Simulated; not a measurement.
# Lu2ReO6Mg, a composed functional: a self-consistent calculation at fixed positions

Program: an electronic-structure code (development build), plane waves with its own PAW datasets. The cell is a known structure type with other elements put in, then strained and with its atoms displaced. It was generated, and needn't be a real material.

## Input

Lengths are in Å, energies in eV and positions fractional. Keys for the starting density, mixing and convergence are left out.

```yaml
crystal:
  lattice:
    - [0.042395, 3.911593, 3.922319]
    - [3.896118, 0.060811, 3.903903]
    - [3.854567, 3.851626, 0.102362]
  atoms:
    - { symbol: Lu, position: [0.28824, 0.25932, 0.19176] }
    - { symbol: Lu, position: [0.765037, 0.746436, 0.748033] }
    - { symbol: Re, position: [0.986311, 0.016767, 0.018528] }
    - { symbol: O, position: [0.73709, 0.223009, 0.297525] }
    - { symbol: O, position: [0.288937, 0.701945, 0.251881] }
    - { symbol: O, position: [0.245466, 0.803067, 0.711] }
    - { symbol: O, position: [0.747363, 0.259058, 0.772222] }
    - { symbol: O, position: [0.256155, 0.25096, 0.743969] }
    - { symbol: O, position: [0.724549, 0.787184, 0.247735] }
    - { symbol: Mg, position: [0.483679, 0.496858, 0.531527] }
kpoints:
  mp_grid: { grid: [4, 4, 4], shift: [0.5, 0.0, 0.0] }
magnetization:
  spin_polarized: false
scf:
  occupations: { method: fermi_dirac }
  lower_state_search: "off"
hamiltonian:
  pseudopotentials: { kind: paw }
  xc: { exchange: { rpw86: 0.23, pbe: 0.77 }, correlation: pbesol }
basis:
  ecutwfc: 420
```

## Result

- Free energy: -45779.9710 eV per cell, -4577.9971 eV per atom (its zero depends on the PAW datasets)
- Energy extrapolated to zero smearing: -45779.8785 eV per cell
- Valence electrons: 111
- k-points at the start of the run: 32
- Spin: not polarised

Electrons near each atom are the smooth valence density's integral over a sphere (radii in Å: Lu 1.40, Re 1.40, O 0.95, Mg 1.40). The spheres may overlap, only waves up to 11 Å⁻¹ are summed, and the values aren't ionic charges.

| Atom | Electrons |
|---|---|
| Lu 1 | 22.68 |
| Lu 2 | 22.61 |
| Re 3 | 14.83 |
| O 4 | 5.79 |
| O 5 | 5.72 |
| O 6 | 5.74 |
| O 7 | 5.82 |
| O 8 | 5.79 |
| O 9 | 5.77 |
| Mg 10 | 11.00 |

Long-wave Fourier components of the smooth valence density, as its integral over the cell times exp(-iG·r), in electrons:

| h k l | d, Å | Re | Im |
|---|---|---|---|
| 1 1 1 | 4.531 | 1.64 | -1.00 |
| 1 0 0 | 4.465 | -2.99 | 0.59 |
| 0 1 0 | 4.437 | 2.97 | -1.83 |
| 0 0 1 | 4.374 | 7.44 | 1.68 |
| 1 1 0 | 3.860 | -9.96 | 8.32 |
| 0 1 1 | 3.853 | -10.2 | -9.58 |
| 1 0 1 | 3.850 | -10.4 | 1.18 |
| 2 1 1 | 2.769 | 38.2 | -4.22 |
| 1 2 1 | 2.757 | 38.2 | 0.26 |
| 1 -1 0 | 2.724 | 38.1 | -0.60 |
| 1 1 2 | 2.723 | 36.6 | 4.11 |
| 1 0 -1 | 2.698 | 34.7 | -8.66 |
| 0 1 -1 | 2.684 | 35.2 | -5.72 |
| 2 2 1 | 2.361 | 1.16 | -1.15 |

This state isn't known to be the ground state.
